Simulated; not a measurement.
# FONa5SNi, PBE: a self-consistent calculation at fixed positions

Program: an electronic-structure code (development build), plane waves with its own PAW datasets. The cell is a crystal's, with a point defect. It was generated, and needn't be a real material.

## Input

Lengths are in Å, energies in eV and positions fractional. Keys for the starting density, mixing and convergence are left out.

```yaml
crystal:
  lattice:
    - [4.572688, 0.091698, 0.072325]
    - [0.091698, 4.614222, 0.029952]
    - [0.128511, 0.05322, 8.533186]
  atoms:
    - { symbol: F, position: [0.016936, 0.993793, 0.207941] }
    - { symbol: O, position: [0.003041, 0.994679, 0.771263] }
    - { symbol: Na, position: [0.032956, 0.515129, 0.254201] }
    - { symbol: Na, position: [0.489798, 0.992606, 0.259405] }
    - { symbol: Na, position: [0.986158, 0.515658, 0.760413] }
    - { symbol: Na, position: [0.557261, 0.013879, 0.740504] }
    - { symbol: S, position: [0.517866, 0.486986, 0.486441] }
    - { symbol: Na, position: [0.00871, 0.031687, 0.47493] }
    - { symbol: Ni, position: [0.013567, 0.037454, 0.989809] }
kpoints:
  mp_grid: { grid: [4, 4, 2], shift: [0.5, 0.5, 0.5] }
magnetization:
  spin_polarized: false
scf:
  occupations: { method: fermi_dirac }
  lower_state_search: "off"
hamiltonian:
  pseudopotentials: { kind: paw }
  xc: pbe
total_charge: 1
basis:
  ecutwfc: 420
```

## Result

- Free energy: -15557.9367 eV per cell, -1728.6596 eV per atom (its zero depends on the PAW datasets)
- Energy extrapolated to zero smearing: -15557.8068 eV per cell
- Valence electrons: 81
- k-points at the start of the run: 16
- Spin: not polarised

Electrons near each atom are the smooth valence density's integral over a sphere (radii in Å: F 0.96, O 0.95, Na 1.40, S 1.32, Ni 1.38). The spheres may overlap, only waves up to 11 Å⁻¹ are summed, and the values aren't ionic charges.

| Atom | Electrons |
|---|---|
| F 1 | 6.73 |
| O 2 | 5.56 |
| Na 3 | 8.28 |
| Na 4 | 8.29 |
| Na 5 | 8.32 |
| Na 6 | 8.41 |
| S 7 | 5.15 |
| Na 8 | 8.25 |
| Ni 9 | 17.64 |

Long-wave Fourier components of the smooth valence density, as its integral over the cell times exp(-iG·r), in electrons:

| h k l | d, Å | Re | Im |
|---|---|---|---|
| 0 0 1 | 8.530 | 5.09 | -1.36 |
| 0 1 0 | 4.611 | 30.2 | -3.98 |
| 1 0 0 | 4.568 | 31.0 | -0.74 |
| 0 0 2 | 4.265 | -13.7 | 4.74 |
| 1 0 1 | 4.079 | 9.66 | -1.46 |
| 0 1 1 | 4.077 | 13.8 | -2.13 |
| 0 1 -1 | 4.037 | 11.8 | -1.14 |
| 1 0 -1 | 3.977 | 20.8 | -1.65 |
| 1 1 0 | 3.312 | 7.11 | -2.22 |
| 1 -1 0 | 3.183 | 6.69 | 2.64 |
| 1 0 2 | 3.166 | 7.89 | 1.24 |
| 0 1 2 | 3.150 | 8.18 | -5.68 |
| 1 1 1 | 3.119 | 4.16 | -3.76 |
| 0 1 -2 | 3.113 | 6.78 | -6.52 |

This state isn't known to be the ground state.
